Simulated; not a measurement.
# I2C2Br2, r2SCAN: a self-consistent calculation at fixed positions

Program: an electronic-structure code (development build), plane waves with its own PAW datasets. The cell is a known structure type with other elements put in, at an estimated volume. It was generated, and needn't be a real material.

## Input

Lengths are in Å, energies in eV and positions fractional. Keys for the starting density, mixing and convergence are left out.

```yaml
crystal:
  lattice:
    - [4.060164, 0.0, 0.0]
    - [0.0, 3.620957, 0.0]
    - [0.0, 0.0, 8.672848]
  atoms:
    - { symbol: I, position: [0.0, 0.5, 0.113] }
    - { symbol: I, position: [0.5, 0.0, 0.887] }
    - { symbol: C, position: [0.0, 0.0, 0.98] }
    - { symbol: C, position: [0.5, 0.5, 0.02] }
    - { symbol: Br, position: [0.0, 0.0, 0.336] }
    - { symbol: Br, position: [0.5, 0.5, 0.664] }
kpoints:
  mp_grid: { grid: [5, 5, 2], shift: [0.5, 0.0, 0.0] }
magnetization:
  spin_polarized: false
scf:
  occupations: { method: fermi_dirac }
  lower_state_search: "off"
hamiltonian:
  pseudopotentials: { kind: paw }
  xc: r2scan
basis:
  ecutwfc: 500
```

## Result

- Free energy: -21133.1462 eV per cell, -3522.1910 eV per atom (its zero depends on the PAW datasets)
- Energy extrapolated to zero smearing: -21133.1111 eV per cell
- Valence electrons: 56
- k-points at the start of the run: 18
- Spin: not polarised

Electrons near each atom are the smooth valence density's integral over a sphere (radii in Å: I 1.40, C 1.06, Br 1.40). The spheres may overlap, only waves up to 11 Å⁻¹ are summed, and the values aren't ionic charges.

| Atom | Electrons |
|---|---|
| I 1 | 15.38 |
| I 2 | 15.38 |
| C 3 | 3.96 |
| C 4 | 3.96 |
| Br 5 | 6.18 |
| Br 6 | 6.18 |

Long-wave Fourier components of the smooth valence density, as its integral over the cell times exp(-iG·r), in electrons:

| h k l | d, Å | Re | Im |
|---|---|---|---|
| 0 0 1 | 8.673 | 24.6 | 0.00 |
| 0 0 2 | 4.336 | 5.60 | 0.00 |
| 1 0 1 | 3.677 | 0.00 | -21.0 |
| 1 0 -1 | 3.677 | 0.00 | 21.0 |
| 0 1 1 | 3.341 | 0.00 | 8.83 |
| 0 1 -1 | 3.341 | 0.00 | -8.83 |
| 1 0 2 | 2.964 | 0.00 | -13.4 |
| 1 0 -2 | 2.964 | 0.00 | 13.4 |
| 0 0 3 | 2.891 | -0.55 | 0.00 |
| 0 1 2 | 2.779 | 0.00 | 23.9 |
| 0 1 -2 | 2.779 | 0.00 | -23.9 |
| 1 1 0 | 2.702 | -9.30 | 0.00 |
| 1 -1 0 | 2.702 | -9.30 | 0.00 |
| 1 1 1 | 2.580 | -11.2 | 0.00 |

This state isn't known to be the ground state.
